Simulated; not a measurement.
# Se2CrCu, PBE: a self-consistent calculation at fixed positions

Program: an electronic-structure code (development build), plane waves with its own PAW datasets. The cell is strained, with displaced atoms. It was generated, and needn't be a real material.

## Input

Lengths are in Å, energies in eV and positions fractional. Keys for the starting density, mixing and convergence are left out.

```yaml
crystal:
  lattice:
    - [3.710406, 0.011195, 0.002015]
    - [-1.845507, 3.208385, -0.014123]
    - [-1.848421, 1.039036, 6.538293]
  atoms:
    - { symbol: Se, position: [0.118802, 0.027845, 0.009822] }
    - { symbol: Se, position: [0.079555, 0.782203, 0.41386] }
    - { symbol: Cr, position: [0.730664, 0.192329, 0.169193], spin: 3, spin_axis: [1.0, 0.0, 0.0] }
    - { symbol: Cu, position: [0.249754, 0.793137, 0.744852], spin: 1, spin_axis: [1.0, 0.0, 0.0] }
kpoints:
  mp_grid: { grid: [6, 6, 3], shift: [0.5, 0.5, 0.0] }
magnetization:
  noncollinear: true
  spin_orbit: false
  spin_spiral: { q: [0.0, 0.0, 0.0] }
scf:
  occupations: { method: fermi_dirac }
hamiltonian:
  pseudopotentials: { kind: paw }
  xc: pbe
basis:
  ecutwfc: 420
```

## Result

- Free energy: -20940.0282 eV per cell, -5235.0071 eV per atom (its zero depends on the PAW datasets)
- Energy extrapolated to zero smearing: -20940.0015 eV per cell
- Valence electrons: 65
- k-points at the start of the run: 54
- Spin: spinor wavefunctions

Electrons near each atom are the smooth valence density's integral over a sphere (radii in Å: Se 1.40, Cr 1.40, Cu 1.40). The spheres may overlap, only waves up to 11 Å⁻¹ are summed, and the values aren't ionic charges. The spin moments are the program's own, under a smooth weight round each atom that overlaps its neighbours', so an atom can show some of a neighbour's spin and they needn't add up to the total. Each is in the spiral's frame at its atom.

| Atom | Electrons | Spin moment (x, y, z), μB |
|---|---|---|
| Se 1 | 15.52 | 0.07, 0.00, 0.00 |
| Se 2 | 15.18 | -0.07, 0.00, 0.00 |
| Cr 3 | 13.65 | 2.63, 0.00, 0.00 |
| Cu 4 | 18.47 | -0.01, 0.00, 0.00 |

Long-wave Fourier components of the smooth valence density, as its integral over the cell times exp(-iG·r), in electrons:

| h k l | d, Å | Re | Im |
|---|---|---|---|
| 0 0 1 | 6.543 | 7.55 | -1.67 |
| 0 0 2 | 3.272 | -3.48 | -0.69 |
| 1 0 0 | 3.178 | 17.0 | -18.3 |
| 0 1 0 | 3.176 | 20.8 | 14.3 |
| 1 -1 -1 | 3.161 | 8.00 | 9.33 |
| 1 0 -1 | 3.064 | -20.5 | 6.50 |
| 1 -1 0 | 3.051 | -17.3 | -18.2 |
| 0 1 1 | 3.047 | -5.99 | -16.8 |
| 0 1 -1 | 2.699 | 25.1 | -14.0 |
| 1 0 1 | 2.689 | 17.7 | -2.06 |
| 1 -1 -2 | 2.677 | 15.3 | -11.7 |
| 1 0 -2 | 2.494 | 2.02 | -7.00 |
| 1 -1 1 | 2.489 | 7.20 | -1.19 |
| 0 1 2 | 2.477 | -8.93 | -8.23 |

This state isn't known to be the ground state.
